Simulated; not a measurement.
# CoO3Ba, r2SCAN: a self-consistent calculation at fixed positions

Program: an electronic-structure code (development build), plane waves with its own PAW datasets. The cell is a known structure type with other elements put in, at an estimated volume. It was generated, and needn't be a real material.

## Input

Lengths are in Å, energies in eV and positions fractional. Keys for the starting density, mixing and convergence are left out.

```yaml
crystal:
  lattice:
    - [3.90498441, 0.0, 0.0]
    - [0.0, 3.90498441, 0.0]
    - [0.0, 0.0, 3.93775818]
  atoms:
    - { symbol: Co, position: [0.5, 0.5, 0.51] }
    - { symbol: O, position: [0.5, 0.0, 0.479] }
    - { symbol: O, position: [0.0, 0.5, 0.479] }
    - { symbol: O, position: [0.5, 0.5, 0.978] }
    - { symbol: Ba, position: [0.0, 0.0, 0.0] }
kpoints:
  mp_grid: { grid: [5, 5, 5], shift: [0.0, 0.0, 0.5] }
magnetization:
  spin_polarized: false
scf:
  occupations: { method: fermi_dirac }
  lower_state_search: "off"
hamiltonian:
  pseudopotentials: { kind: paw }
  xc: r2scan
basis:
  ecutwfc: 500
```

## Result

- Free energy: -12802.6825 eV per cell, -2560.5365 eV per atom (its zero depends on the PAW datasets)
- Energy extrapolated to zero smearing: -12802.5848 eV per cell
- Valence electrons: 45
- k-points at the start of the run: 18
- Spin: not polarised

Electrons near each atom are the smooth valence density's integral over a sphere (radii in Å: Co 1.39, O 0.95, Ba 1.40). The spheres may overlap, only waves up to 11 Å⁻¹ are summed, and the values aren't ionic charges.

| Atom | Electrons |
|---|---|
| Co 1 | 17.35 |
| O 2 | 5.65 |
| O 3 | 5.65 |
| O 4 | 5.66 |
| Ba 5 | 7.45 |

Long-wave Fourier components of the smooth valence density, as the integral over the cell of the density times exp(-iG·r), in electrons:

| h k l | d, Å | Re | Im |
|---|---|---|---|
| 0 0 1 | 3.938 | -13.7 | 0.24 |
| 0 1 0 | 3.905 | -13.7 | 0.00 |
| 1 0 0 | 3.905 | -13.7 | 0.00 |
| 0 1 1 | 2.773 | 10.5 | -1.36 |
| 0 1 -1 | 2.773 | 10.5 | 1.36 |
| 1 0 1 | 2.773 | 10.5 | -1.36 |
| 1 0 -1 | 2.773 | 10.5 | 1.36 |
| 1 1 0 | 2.761 | 10.5 | 0.00 |
| 1 -1 0 | 2.761 | 10.5 | 0.00 |
| 1 1 1 | 2.261 | 1.65 | 2.11 |
| 1 1 -1 | 2.261 | 1.65 | -2.11 |
| 1 -1 1 | 2.261 | 1.65 | 2.11 |
| 1 -1 -1 | 2.261 | 1.65 | -2.11 |
| 0 0 2 | 1.969 | 18.7 | 1.17 |

This state isn't known to be the ground state. Spin polarisation was switched off, and a magnetic state may lie much lower.
